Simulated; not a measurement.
# Fe2As2Mn2, PBE: a self-consistent calculation at fixed positions

Program: an electronic-structure code (development build), plane waves with its own PAW datasets. The cell is strained, with displaced atoms. It was generated, and needn't be a real material.

## Input

Lengths are in Å, energies in eV and positions fractional. Keys for the starting density, mixing and convergence are left out.

```yaml
crystal:
  lattice:
    - [3.760222, -0.082474, 0.047955]
    - [-0.082474, 3.761527, 0.065376]
    - [0.076805, 0.104708, 5.781208]
  atoms:
    - { symbol: Fe, position: [0.974011, 0.998914, 0.00698] }
    - { symbol: Fe, position: [0.512249, 0.512943, 0.958551] }
    - { symbol: As, position: [0.03722, 0.513774, 0.740243] }
    - { symbol: As, position: [0.487058, 0.078421, 0.272543] }
    - { symbol: Mn, position: [0.980147, 0.584182, 0.345483] }
    - { symbol: Mn, position: [0.49594, 0.055888, 0.705668] }
kpoints:
  mp_grid: { grid: [5, 5, 3], shift: [0.5, 0.5, 0.0] }
magnetization:
  spin_polarized: false
scf:
  occupations: { method: fermi_dirac }
  lower_state_search: "off"
hamiltonian:
  pseudopotentials: { kind: paw }
  xc: pbe
basis:
  ecutwfc: 420
```

## Result

- Free energy: -26469.6909 eV per cell, -4411.6152 eV per atom (its zero depends on the PAW datasets)
- Energy extrapolated to zero smearing: -26469.5100 eV per cell
- Valence electrons: 92
- k-points at the start of the run: 38
- Spin: not polarised

Electrons near each atom are the smooth valence density's integral over a sphere (radii in Å: Fe 1.40, As 1.40, Mn 1.40). The spheres may overlap, only waves up to 11 Å⁻¹ are summed, and the values aren't ionic charges.

| Atom | Electrons |
|---|---|
| Fe 1 | 16.16 |
| Fe 2 | 16.37 |
| As 3 | 14.74 |
| As 4 | 14.34 |
| Mn 5 | 14.51 |
| Mn 6 | 14.75 |

Long-wave Fourier components of the smooth valence density, as its integral over the cell times exp(-iG·r), in electrons:

| h k l | d, Å | Re | Im |
|---|---|---|---|
| 0 0 1 | 5.777 | 14.5 | 5.05 |
| 0 1 0 | 3.757 | -0.40 | -1.38 |
| 1 0 0 | 3.756 | -0.48 | 0.67 |
| 0 1 1 | 3.203 | 4.35 | -6.05 |
| 1 0 1 | 3.189 | 0.81 | 0.02 |
| 1 0 -1 | 3.111 | -4.75 | 4.78 |
| 0 1 -1 | 3.099 | 0.19 | 5.11 |
| 0 0 2 | 2.889 | -10.5 | 10.3 |
| 1 -1 0 | 2.718 | -12.5 | -11.5 |
| 1 1 0 | 2.599 | -13.9 | 13.4 |
| 1 -1 -1 | 2.465 | 34.8 | 7.58 |
| 1 -1 1 | 2.453 | 20.3 | 4.85 |
| 1 1 1 | 2.410 | 29.0 | -2.81 |
| 1 1 -1 | 2.332 | 25.6 | -3.49 |

This state isn't known to be the ground state.
